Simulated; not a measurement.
# CRu2B2GaSi, revPBE0: a self-consistent calculation at fixed positions

Program: an electronic-structure code (development build), plane waves with its own PAW datasets. The cell is a crystal's, with a point defect. It was generated, and needn't be a real material.

## Input

Lengths are in Å, energies in eV and positions fractional. Keys for the starting density, mixing and convergence are left out.

```yaml
crystal:
  lattice:
    - [-0.050201, 3.937765, -0.023229]
    - [3.791267, -0.050201, -0.037273]
    - [1.919881, 1.974536, -5.170066]
  atoms:
    - { symbol: C, position: [0.982247, 0.016941, 0.006731] }
    - { symbol: Ru, position: [0.726153, 0.22391, 0.528588] }
    - { symbol: Ru, position: [0.251546, 0.774887, 0.459838] }
    - { symbol: B, position: [0.164692, 0.136844, 0.71237] }
    - { symbol: B, position: [0.833552, 0.857478, 0.322547] }
    - { symbol: Ga, position: [0.450655, 0.514974, 0.99092] }
    - { symbol: Si, position: [0.527653, 0.962526, 0.069689] }
kpoints:
  mp_grid: { grid: [3, 4, 2], shift: [0, 0, 0] }
magnetization:
  spin_polarized: false
scf:
  occupations: { method: fermi_dirac }
hamiltonian:
  pseudopotentials: { kind: paw }
  xc: revpbe0
basis:
  ecutwfc: 420
```

## Result

The hybrid ran on the mesh above. Its free energy and density were then corrected to a 5×5×4 mesh, by adding the change that a revPBE run showed between the two meshes.

- Free energy: -16750.0905 eV per cell, -2392.8701 eV per atom (its zero depends on the PAW datasets)
- Valence electrons: 59
- k-points at the start of the run: 14
- Spin: not polarised

Electrons near each atom are the smooth valence density's integral over a sphere (radii in Å: C 1.06, Ru 1.40, B 1.15, Ga 1.40, Si 1.40). The spheres may overlap, only waves up to 11 Å⁻¹ are summed, and the values aren't ionic charges.

| Atom | Electrons |
|---|---|
| C 1 | 4.34 |
| Ru 2 | 15.55 |
| Ru 3 | 15.91 |
| B 4 | 3.35 |
| B 5 | 3.56 |
| Ga 6 | 12.63 |
| Si 7 | 5.78 |

Long-wave Fourier components of the smooth valence density, as its integral over the cell times exp(-iG·r), in electrons:

| h k l | d, Å | Re | Im |
|---|---|---|---|
| 0 0 1 | 5.139 | -10.7 | -1.46 |
| 1 0 1 | 3.691 | -8.80 | -2.88 |
| 1 0 0 | 3.661 | -8.52 | -2.51 |
| 0 1 1 | 3.579 | -2.45 | -0.49 |
| 0 1 0 | 3.533 | 0.34 | 1.07 |
| 1 -1 0 | 2.767 | -6.13 | 3.03 |
| 1 1 1 | 2.695 | -5.39 | 0.34 |
| 1 0 2 | 2.600 | -2.16 | -1.37 |
| 0 0 2 | 2.569 | 24.0 | 1.76 |
| 1 0 -1 | 2.569 | -3.88 | -1.97 |
| 0 1 2 | 2.567 | -12.3 | -0.82 |
| 0 1 -1 | 2.517 | -13.5 | 1.42 |
| 1 -1 -1 | 2.442 | 23.2 | 3.50 |
| 1 -1 1 | 2.430 | 23.0 | 5.87 |

This state isn't known to be the ground state.
